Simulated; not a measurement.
# Bi2Se2AuO6Ti2B2Ca, PBE: a self-consistent calculation at fixed positions

Program: an electronic-structure code (development build), plane waves with its own PAW datasets. The cell is a stack of two films. It was generated, and needn't be a real material.

## Input

Lengths are in Å, energies in eV and positions fractional. Keys for the starting density, mixing and convergence are left out.

```yaml
crystal:
  lattice:
    - [4.680982, -0.005999, -0.06075]
    - [-2.31371, 4.422795, 0.100865]
    - [-0.166963, 0.197607, 12.691173]
  atoms:
    - { symbol: Bi, position: [0.871137, 0.314024, 0.261432] }
    - { symbol: Bi, position: [0.176834, 0.972891, 0.042649] }
    - { symbol: Se, position: [0.544314, 0.667851, 0.493798] }
    - { symbol: Se, position: [0.22606, 0.032057, 0.346439] }
    - { symbol: Au, position: [0.518577, 0.672694, 0.161084] }
    - { symbol: O, position: [0.43777, 0.051554, 0.630794] }
    - { symbol: O, position: [0.513438, 0.495462, 0.836749] }
    - { symbol: Ti, position: [0.847527, 0.551931, 0.610023] }
    - { symbol: Ti, position: [0.119262, 0.024376, 0.851969] }
    - { symbol: O, position: [0.844773, 0.967604, 0.64236] }
    - { symbol: O, position: [0.316233, 0.496725, 0.631625] }
    - { symbol: O, position: [0.122087, 0.577452, 0.817738] }
    - { symbol: O, position: [0.64676, 0.052873, 0.845703] }
    - { symbol: B, position: [0.623736, 0.020338, 0.702658] }
    - { symbol: B, position: [0.331139, 0.552144, 0.75548] }
    - { symbol: Ca, position: [0.766571, 0.353804, 0.955701] }
kpoints:
  mp_grid: { grid: [4, 4, 2], shift: [0.0, 0.5, 0.0] }
magnetization:
  spin_polarized: false
scf:
  occupations: { method: fermi_dirac }
  lower_state_search: "off"
hamiltonian:
  pseudopotentials: { kind: paw }
  xc: pbe
basis:
  ecutwfc: 420
```

## Result

- Free energy: -59410.9435 eV per cell, -3713.1840 eV per atom (its zero depends on the PAW datasets)
- Energy extrapolated to zero smearing: -59410.8287 eV per cell
- Valence electrons: 157
- k-points at the start of the run: 16
- Spin: not polarised

Electrons near each atom are the smooth valence density's integral over a sphere (radii in Å: Bi 1.40, Se 1.40, Au 1.40, O 0.95, Ti 1.40, B 1.15, Ca 1.40). The spheres may overlap, only waves up to 11 Å⁻¹ are summed, and the values aren't ionic charges.

| Atom | Electrons |
|---|---|
| Bi 1 | 12.65 |
| Bi 2 | 13.11 |
| Se 3 | 15.03 |
| Se 4 | 14.80 |
| Au 5 | 17.73 |
| O 6 | 5.85 |
| O 7 | 5.81 |
| Ti 8 | 10.77 |
| Ti 9 | 10.85 |
| O 10 | 5.76 |
| O 11 | 5.68 |
| O 12 | 5.88 |
| O 13 | 5.66 |
| B 14 | 4.62 |
| B 15 | 4.77 |
| Ca 16 | 9.03 |

Long-wave Fourier components of the smooth valence density, as its integral over the cell times exp(-iG·r), in electrons:

| h k l | d, Å | Re | Im |
|---|---|---|---|
| 0 0 1 | 12.683 | 1.75 | 6.19 |
| 0 0 2 | 6.342 | -8.22 | -4.26 |
| 0 1 0 | 4.418 | 2.11 | 9.92 |
| 0 0 3 | 4.228 | -5.94 | 18.6 |
| 0 1 1 | 4.214 | 8.51 | -11.5 |
| 1 0 0 | 4.145 | -11.6 | -2.98 |
| 0 1 -1 | 4.132 | 7.17 | -4.85 |
| 1 -1 0 | 4.126 | 10.9 | -3.39 |
| 1 -1 -1 | 3.968 | -7.96 | -4.13 |
| 1 0 -1 | 3.950 | 12.5 | -7.64 |
| 1 0 1 | 3.930 | 4.00 | -1.68 |
| 1 -1 1 | 3.881 | -3.67 | -9.30 |
| 0 1 2 | 3.680 | 20.0 | 26.8 |
| 0 1 -2 | 3.573 | -19.6 | -4.33 |

This state isn't known to be the ground state.
